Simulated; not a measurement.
# V2Pb2O6, PBE +U: a self-consistent calculation at fixed positions

Program: an electronic-structure code (development build), plane waves with its own PAW datasets. The cell matches entry 4000425 of the Crystallography Open Database, at 1.042 times its volume per atom.

## Input

Lengths are in Å, energies in eV and positions fractional. Keys for the starting density, mixing and convergence are left out.

```yaml
crystal:
  lattice:
    - [3.85241368, 0.0, 4.73465549]
    - [0.0, 3.85241368, 0.0]
    - [3.85241368, 0.0, -4.73465549]
  atoms:
    - { symbol: V, position: [0.0, 0.0, 0.0], spin: 2.0 }
    - { symbol: V, position: [0.5, 0.0, 0.5], spin: -2.0 }
    - { symbol: Pb, position: [0.0354, 0.5, 0.4646] }
    - { symbol: Pb, position: [0.5354, 0.5, 0.9646] }
    - { symbol: O, position: [0.1903, 0.0, 0.3097] }
    - { symbol: O, position: [0.6903, 0.0, 0.8097] }
    - { symbol: O, position: [0.4403, 0.5, 0.5597] }
    - { symbol: O, position: [0.9403, 0.5, 0.0597] }
    - { symbol: O, position: [0.179, 0.0, 0.821] }
    - { symbol: O, position: [0.679, 0.0, 0.321] }
kpoints:
  mp_grid: { grid: [3, 5, 3], shift: [0.0, 0.0, 0.0] }
magnetization:
  spin_polarized: true
scf:
  occupations: { method: cold, width: 0.0144 }
hamiltonian:
  pseudopotentials: { kind: paw }
  xc: pbe
  hubbard:
    projectors: all-electron-ortho-atomic
    sites: [{ species: V, l: d, u_eff: 4.6 }]
basis:
  ecutwfc: 420
```

## Result

- Free energy: -33038.5032 eV per cell, -3303.8503 eV per atom (its zero depends on the PAW datasets)
- Energy extrapolated to zero smearing: -33038.5032 eV per cell
- Valence electrons: 90
- k-points at the start of the run: 12
- Spin: collinear
- Total spin moment of the cell: about 0.0 μB

Electrons near each atom are the smooth valence density's integral over a sphere (radii in Å: V 1.40, Pb 1.40, O 0.95). The spheres may overlap, only waves up to 11 Å⁻¹ are summed, and the values aren't ionic charges. The spin moments are the program's own, from other spheres that don't overlap.

| Atom | Electrons | Spin moment, μB |
|---|---|---|
| V 1 | 13.11 | 0.77 |
| V 2 | 13.11 | -0.77 |
| Pb 3 | 11.89 | 0.00 |
| Pb 4 | 11.89 | 0.00 |
| O 5 | 5.70 | 0.00 |
| O 6 | 5.70 | 0.00 |
| O 7 | 5.70 | 0.01 |
| O 8 | 5.70 | -0.01 |
| O 9 | 5.67 | -0.10 |
| O 10 | 5.67 | 0.10 |

Long-wave Fourier components of the smooth valence density, as its integral over the cell times exp(-iG·r), in electrons:

| h k l | d, Å | Re | Im |
|---|---|---|---|
| 1 0 -1 | 4.735 | 11.0 | 15.2 |
| 0 1 0 | 3.852 | 10.5 | 0.00 |
| 1 0 1 | 3.852 | 10.5 | 0.00 |
| 0 0 2 | 2.988 | 24.1 | 13.4 |
| 1 1 -1 | 2.988 | 24.1 | -13.4 |
| 1 -1 -1 | 2.988 | 24.1 | -13.4 |
| 2 0 0 | 2.988 | 24.1 | -13.4 |
| 1 1 1 | 2.724 | 20.1 | 0.00 |
| 1 -1 1 | 2.724 | 20.1 | 0.00 |
| 2 0 -2 | 2.367 | 20.3 | 13.5 |
| 0 1 2 | 2.361 | -12.1 | 11.2 |
| 0 1 -2 | 2.361 | -12.1 | -11.2 |
| 2 1 0 | 2.361 | -12.1 | -11.2 |
| 2 -1 0 | 2.361 | -12.1 | -11.2 |

This state isn't known to be the ground state.
